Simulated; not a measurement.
# PC2O2NH2, PBE0: a self-consistent calculation at fixed positions

Program: an electronic-structure code (development build), plane waves with its own PAW datasets. The system is an isolated atom, molecule or cluster in a periodic box.

## Input

Lengths are in Å, energies in eV and positions fractional. Keys for the starting density, mixing and convergence are left out.

```yaml
crystal:
  lattice:
    - [10.740985, 0.0, 0.0]
    - [0.0, 12.083097, 0.0]
    - [0.0, 0.0, 12.634497]
  atoms:
    - { symbol: P, position: [0.438923373, 0.639296954, 0.537678898], spin: 0.0 }
    - { symbol: C, position: [0.471992639, 0.512723138, 0.492708296], spin: 0.0 }
    - { symbol: C, position: [0.496416226, 0.496453927, 0.38241603], spin: -1.0 }
    - { symbol: O, position: [0.479322802, 0.38146222, 0.353086116], spin: 1.0 }
    - { symbol: "N", position: [0.487238694, 0.421228132, 0.56738216], spin: 0.0 }
    - { symbol: O, position: [0.414407913, 0.348803121, 0.566054605], spin: 0.0 }
    - { symbol: H, position: [0.424593918, 0.651196879, 0.646913884], spin: 0.0 }
    - { symbol: H, position: [0.585592087, 0.522117797, 0.353490361], spin: 0.0 }
kpoints:
  mp_grid: { grid: [1, 1, 1], shift: [0, 0, 0] }
magnetization:
  spin_polarized: true
scf:
  occupations: { method: cold, width: 0.0675 }
hamiltonian:
  pseudopotentials: { kind: paw }
  xc: pbe0
basis:
  ecutwfc: 420
```

## Result

- Free energy: -2799.3008 eV per cell, -349.9126 eV per atom (its zero depends on the PAW datasets)
- Energy extrapolated to zero smearing: -2799.3008 eV per cell
- Valence electrons: 32
- k-points at the start of the run: 1
- Spin: collinear
- Total spin moment of the cell: about 0.0 μB

Electrons near each atom are the smooth valence density's integral over a sphere (radii in Å: P 1.39, C 1.06, O 0.95, N 1.02, H 0.66). The spheres may overlap, only waves up to 11 Å⁻¹ are summed, and the values aren't ionic charges. The spin moments are the program's own, from other spheres that don't overlap.

| Atom | Electrons | Spin moment, μB |
|---|---|---|
| P 1 | 5.03 | -0.02 |
| C 2 | 4.59 | 0.05 |
| C 3 | 4.44 | -0.05 |
| O 4 | 5.55 | 0.26 |
| N 5 | 5.78 | -0.01 |
| O 6 | 6.02 | 0.00 |
| H 7 | 0.75 | 0.00 |
| H 8 | 0.88 | 0.01 |

Long-wave Fourier components of the smooth valence density, as its integral over the cell times exp(-iG·r), in electrons:

| h k l | d, Å | Re | Im |
|---|---|---|---|
| 0 0 1 | 12.634 | -25.8 | -2.13 |
| 0 1 0 | 12.083 | -24.1 | -6.64 |
| 1 0 0 | 10.741 | -29.1 | -6.61 |
| 0 1 1 | 8.732 | 17.7 | 7.40 |
| 0 1 -1 | 8.732 | 21.1 | 2.11 |
| 1 0 1 | 8.183 | 25.0 | 8.19 |
| 1 0 -1 | 8.183 | 21.8 | 3.35 |
| 1 1 0 | 8.028 | 20.6 | 10.3 |
| 1 -1 0 | 8.028 | 23.7 | -2.10 |
| 1 1 1 | 6.776 | -15.7 | -10.8 |
| 1 1 -1 | 6.776 | -17.2 | -5.27 |
| 1 -1 1 | 6.776 | -21.8 | -1.89 |
| 1 -1 -1 | 6.776 | -16.3 | 3.45 |
| 0 0 2 | 6.317 | 11.9 | -0.02 |

This state isn't known to be the ground state.
